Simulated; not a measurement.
# Gd2Mo2C3, PBE: a self-consistent calculation at fixed positions

Program: an electronic-structure code (development build), plane waves with its own PAW datasets. The cell is strained, with displaced atoms. It was generated, and needn't be a real material.

## Input

Lengths are in Å, energies in eV and positions fractional. Keys for the starting density, mixing and convergence are left out.

```yaml
crystal:
  lattice:
    - [0.020398, 3.426111, 0.003607]
    - [6.133319, -1.676998, 0.040412]
    - [2.300775, 0.008038, -5.272007]
  atoms:
    - { symbol: Gd, position: [0.405936, 0.792584, 0.826229] }
    - { symbol: Gd, position: [0.627235, 0.225321, 0.171067] }
    - { symbol: Mo, position: [0.128883, 0.314007, 0.669792] }
    - { symbol: Mo, position: [0.849337, 0.6902, 0.317928] }
    - { symbol: C, position: [0.224584, 0.500171, 0.258712] }
    - { symbol: C, position: [0.765879, 0.491988, 0.745364] }
    - { symbol: C, position: [0.008057, 0.012568, 0.98265] }
kpoints:
  mp_grid: { grid: [6, 3, 4], shift: [0.5, 0.5, 0.0] }
magnetization:
  spin_polarized: false
scf:
  occupations: { method: fermi_dirac }
  lower_state_search: "off"
hamiltonian:
  pseudopotentials: { kind: paw }
  xc: pbe
basis:
  ecutwfc: 420
```

## Result

- Free energy: -29316.6802 eV per cell, -4188.0972 eV per atom (its zero depends on the PAW datasets)
- Energy extrapolated to zero smearing: -29315.9043 eV per cell
- Valence electrons: 76
- k-points at the start of the run: 36
- Spin: not polarised

Electrons near each atom are the smooth valence density's integral over a sphere (radii in Å: Gd 1.40, Mo 1.40, C 1.06). The spheres may overlap, only waves up to 11 Å⁻¹ are summed, and the values aren't ionic charges.

| Atom | Electrons |
|---|---|
| Gd 1 | 15.94 |
| Gd 2 | 15.97 |
| Mo 3 | 12.95 |
| Mo 4 | 12.76 |
| C 5 | 3.82 |
| C 6 | 3.80 |
| C 7 | 3.81 |

Long-wave Fourier components of the smooth valence density, as its integral over the cell times exp(-iG·r), in electrons:

| h k l | d, Å | Re | Im |
|---|---|---|---|
| 0 1 0 | 5.647 | -6.02 | -0.69 |
| 0 0 1 | 5.288 | 6.87 | 0.10 |
| 0 1 1 | 4.954 | 3.80 | 1.72 |
| 1 0 0 | 3.289 | -3.21 | 2.45 |
| 0 1 -1 | 3.271 | 13.3 | -1.34 |
| 1 -1 0 | 3.268 | -8.10 | 1.58 |
| 0 2 1 | 3.037 | -19.5 | 1.55 |
| 1 0 1 | 2.946 | 7.86 | 0.32 |
| 1 -1 -1 | 2.936 | 10.0 | -0.12 |
| 0 1 2 | 2.867 | -19.4 | 0.59 |
| 0 2 0 | 2.824 | -21.6 | 2.18 |
| 1 0 -1 | 2.662 | -24.3 | 1.41 |
| 1 -1 1 | 2.646 | -24.3 | -0.67 |
| 0 0 2 | 2.644 | -20.4 | -0.22 |

This state isn't known to be the ground state.
